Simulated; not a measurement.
# S8Ni2, r2SCAN: a self-consistent calculation at fixed positions

Program: an electronic-structure code (development build), plane waves with its own PAW datasets. The cell is a known structure type with other elements put in, at an estimated volume. It was generated, and needn't be a real material.

## Input

Lengths are in Å, energies in eV and positions fractional. Keys for the starting density, mixing and convergence are left out.

```yaml
crystal:
  lattice:
    - [-3.74829, 3.74829, 3.347375]
    - [3.74829, -3.74829, 3.347375]
    - [3.74829, 3.74829, -3.347375]
  atoms:
    - { symbol: S, position: [0.352, 0.795, 0.557] }
    - { symbol: S, position: [0.795, 0.738, 0.443] }
    - { symbol: S, position: [0.738, 0.795, 0.943] }
    - { symbol: S, position: [0.795, 0.352, 0.057] }
    - { symbol: S, position: [0.648, 0.205, 0.443] }
    - { symbol: S, position: [0.205, 0.648, 0.943] }
    - { symbol: S, position: [0.262, 0.205, 0.057] }
    - { symbol: S, position: [0.205, 0.262, 0.557] }
    - { symbol: Ni, position: [0.125, 0.875, 0.25] }
    - { symbol: Ni, position: [0.875, 0.125, 0.75] }
kpoints:
  mp_grid: { grid: [4, 4, 4], shift: [0.0, 0.0, 0.0] }
magnetization:
  spin_polarized: false
scf:
  occupations: { method: fermi_dirac }
  lower_state_search: "off"
hamiltonian:
  pseudopotentials: { kind: paw }
  xc: r2scan
basis:
  ecutwfc: 500
```

## Result

- Free energy: -18929.8045 eV per cell, -1892.9804 eV per atom (its zero depends on the PAW datasets)
- Energy extrapolated to zero smearing: -18929.6366 eV per cell
- Valence electrons: 84
- k-points at the start of the run: 13
- Spin: not polarised

Electrons near each atom are the smooth valence density's integral over a sphere (radii in Å: S 1.32, Ni 1.38). The spheres may overlap, only waves up to 11 Å⁻¹ are summed, and the values aren't ionic charges.

| Atom | Electrons |
|---|---|
| S 1 | 4.96 |
| S 2 | 4.96 |
| S 3 | 4.96 |
| S 4 | 4.96 |
| S 5 | 4.96 |
| S 6 | 4.96 |
| S 7 | 4.96 |
| S 8 | 4.96 |
| Ni 9 | 17.59 |
| Ni 10 | 17.59 |

Long-wave Fourier components of the smooth valence density, as its integral over the cell times exp(-iG·r), in electrons:

| h k l | d, Å | Re | Im |
|---|---|---|---|
| 0 1 0 | 4.993 | 21.6 | 0.00 |
| 0 1 -1 | 4.993 | -21.6 | 0.00 |
| 1 0 0 | 4.993 | 21.6 | 0.00 |
| 1 0 -1 | 4.993 | 21.6 | 0.00 |
| 1 -1 1 | 3.748 | -32.6 | 0.00 |
| 1 -1 -1 | 3.748 | 32.6 | 0.00 |
| 0 1 1 | 2.998 | 13.7 | 0.00 |
| 0 1 -2 | 2.998 | -13.7 | 0.00 |
| 1 0 1 | 2.998 | -13.7 | 0.00 |
| 1 0 -2 | 2.998 | -13.7 | 0.00 |
| 1 -2 0 | 2.998 | -13.7 | 0.00 |
| 1 -2 1 | 2.998 | -13.7 | 0.00 |
| 2 -1 0 | 2.998 | -13.7 | 0.00 |
| 2 -1 -1 | 2.998 | 13.7 | 0.00 |

This state isn't known to be the ground state.
